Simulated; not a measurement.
# Se6Fe2Ni2, PBE: a self-consistent calculation at fixed positions

Program: an electronic-structure code (development build), plane waves with its own PAW datasets. The cell is a known structure type with other elements put in, then strained and with its atoms displaced. It was generated, and needn't be a real material.

## Input

Lengths are in Å, energies in eV and positions fractional. Keys for the starting density, mixing and convergence are left out.

```yaml
crystal:
  lattice:
    - [3.722559, -0.005563, -0.012654]
    - [1.870269, -6.054039, 0.024049]
    - [0.029448, 0.043743, -8.673747]
  atoms:
    - { symbol: Se, position: [0.078528, 0.828958, 0.752317] }
    - { symbol: Se, position: [0.929273, 0.182544, 0.252971] }
    - { symbol: Fe, position: [0.980495, 0.99879, 0.991535] }
    - { symbol: Fe, position: [0.006243, 0.001476, 0.508538] }
    - { symbol: Ni, position: [0.758392, 0.514794, 0.759478] }
    - { symbol: Ni, position: [0.266694, 0.494954, 0.255286] }
    - { symbol: Se, position: [0.341295, 0.292385, 0.950415] }
    - { symbol: Se, position: [0.63864, 0.724232, 0.442244] }
    - { symbol: Se, position: [0.654647, 0.694624, 0.067149] }
    - { symbol: Se, position: [0.373898, 0.289488, 0.555261] }
kpoints:
  mp_grid: { grid: [5, 3, 2], shift: [0.0, 0.0, 0.0] }
magnetization:
  spin_polarized: false
scf:
  occupations: { method: fermi_dirac, width: 0.0171 }
  lower_state_search: "off"
hamiltonian:
  pseudopotentials: { kind: paw }
  xc: pbe
basis:
  ecutwfc: 420
```

## Result

- Free energy: -53453.2146 eV per cell, -5345.3215 eV per atom (its zero depends on the PAW datasets)
- Energy extrapolated to zero smearing: -53453.2080 eV per cell
- Valence electrons: 164
- k-points at the start of the run: 16
- Spin: not polarised

Electrons near each atom are the smooth valence density's integral over a sphere (radii in Å: Se 1.40, Fe 1.40, Ni 1.38). The spheres may overlap, only waves up to 11 Å⁻¹ are summed, and the values aren't ionic charges.

| Atom | Electrons |
|---|---|
| Se 1 | 15.04 |
| Se 2 | 14.92 |
| Fe 3 | 15.56 |
| Fe 4 | 15.65 |
| Ni 5 | 17.10 |
| Ni 6 | 17.16 |
| Se 7 | 14.81 |
| Se 8 | 14.81 |
| Se 9 | 14.78 |
| Se 10 | 14.78 |

Long-wave Fourier components of the smooth valence density, as its integral over the cell times exp(-iG·r), in electrons:

| h k l | d, Å | Re | Im |
|---|---|---|---|
| 0 0 1 | 8.673 | 0.22 | -0.17 |
| 0 1 0 | 6.051 | -5.77 | 0.43 |
| 0 1 -1 | 4.986 | 5.00 | -3.13 |
| 0 1 1 | 4.939 | -10.7 | 2.68 |
| 0 0 2 | 4.337 | 8.75 | 1.91 |
| 1 1 0 | 3.561 | 13.9 | 0.33 |
| 1 0 0 | 3.555 | 16.0 | 1.05 |
| 0 1 -2 | 3.542 | 34.2 | -1.96 |
| 0 1 2 | 3.508 | 33.7 | -3.01 |
| 1 0 1 | 3.300 | -2.53 | 5.91 |
| 1 1 1 | 3.298 | 0.38 | -0.34 |
| 1 1 -1 | 3.290 | -2.59 | -0.42 |
| 1 0 -1 | 3.279 | 7.76 | -1.85 |
| 0 2 0 | 3.026 | -0.76 | -0.47 |

This state isn't known to be the ground state.
